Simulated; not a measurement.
# Sn4Hf4, PBE0: a self-consistent calculation at fixed positions

Program: an electronic-structure code (development build), plane waves with its own PAW datasets. The cell is strained, with displaced atoms. It was generated, and needn't be a real material.

## Input

Lengths are in Å, energies in eV and positions fractional. Keys for the starting density, mixing and convergence are left out.

```yaml
crystal:
  lattice:
    - [5.641915, 0.064385, -0.110173]
    - [0.064385, 5.811917, 0.01288]
    - [-0.110173, 0.01288, 5.58047]
  atoms:
    - { symbol: Sn, position: [0.856017, 0.812741, 0.844413] }
    - { symbol: Sn, position: [0.661778, 0.169847, 0.35628] }
    - { symbol: Sn, position: [0.334666, 0.627182, 0.155] }
    - { symbol: Sn, position: [0.135334, 0.329702, 0.664751] }
    - { symbol: Hf, position: [0.127298, 0.176377, 0.165622] }
    - { symbol: Hf, position: [0.378482, 0.841271, 0.696747] }
    - { symbol: Hf, position: [0.624635, 0.32521, 0.831327] }
    - { symbol: Hf, position: [0.838389, 0.629629, 0.317883] }
kpoints:
  mp_grid: { grid: [2, 2, 2], shift: [0, 0, 0] }
magnetization:
  spin_polarized: false
scf:
  occupations: { method: fermi_dirac, width: 0.0345 }
hamiltonian:
  pseudopotentials: { kind: paw }
  xc: pbe0
basis:
  ecutwfc: 420
```

## Result

The hybrid ran on the mesh above. Its free energy and density were then corrected to a 3×3×3 mesh, by adding the change that a PBE run showed between the two meshes.

- Free energy: -86988.8924 eV per cell, -10873.6116 eV per atom (its zero depends on the PAW datasets)
- Valence electrons: 160
- k-points at the start of the run: 8
- Spin: not polarised

Electrons near each atom are the smooth valence density's integral over a sphere (radii in Å: Sn 1.40, Hf 1.40). The spheres may overlap, only waves up to 11 Å⁻¹ are summed, and the values aren't ionic charges.

| Atom | Electrons |
|---|---|
| Sn 1 | 12.42 |
| Sn 2 | 12.44 |
| Sn 3 | 12.44 |
| Sn 4 | 12.43 |
| Hf 5 | 23.86 |
| Hf 6 | 23.82 |
| Hf 7 | 23.89 |
| Hf 8 | 23.88 |

Long-wave Fourier components of the smooth valence density, as its integral over the cell times exp(-iG·r), in electrons:

| h k l | d, Å | Re | Im |
|---|---|---|---|
| 0 1 0 | 5.811 | -7.22 | -6.35 |
| 1 0 0 | 5.638 | -1.85 | 3.63 |
| 0 0 1 | 5.577 | 5.66 | 1.91 |
| 1 1 0 | 4.093 | -3.56 | -19.2 |
| 1 0 -1 | 4.045 | -2.40 | 24.4 |
| 0 1 1 | 4.034 | -3.75 | -2.23 |
| 0 1 -1 | 4.013 | 3.51 | -18.8 |
| 1 -1 0 | 4.001 | -1.01 | -12.1 |
| 1 0 1 | 3.889 | 4.31 | -33.6 |
| 1 1 -1 | 3.340 | 19.1 | -15.5 |
| 1 -1 -1 | 3.301 | 15.8 | 22.2 |
| 1 1 1 | 3.261 | 12.5 | 21.6 |
| 1 -1 1 | 3.204 | 18.4 | -22.5 |
| 0 2 0 | 2.905 | -42.3 | -3.55 |

This state isn't known to be the ground state.
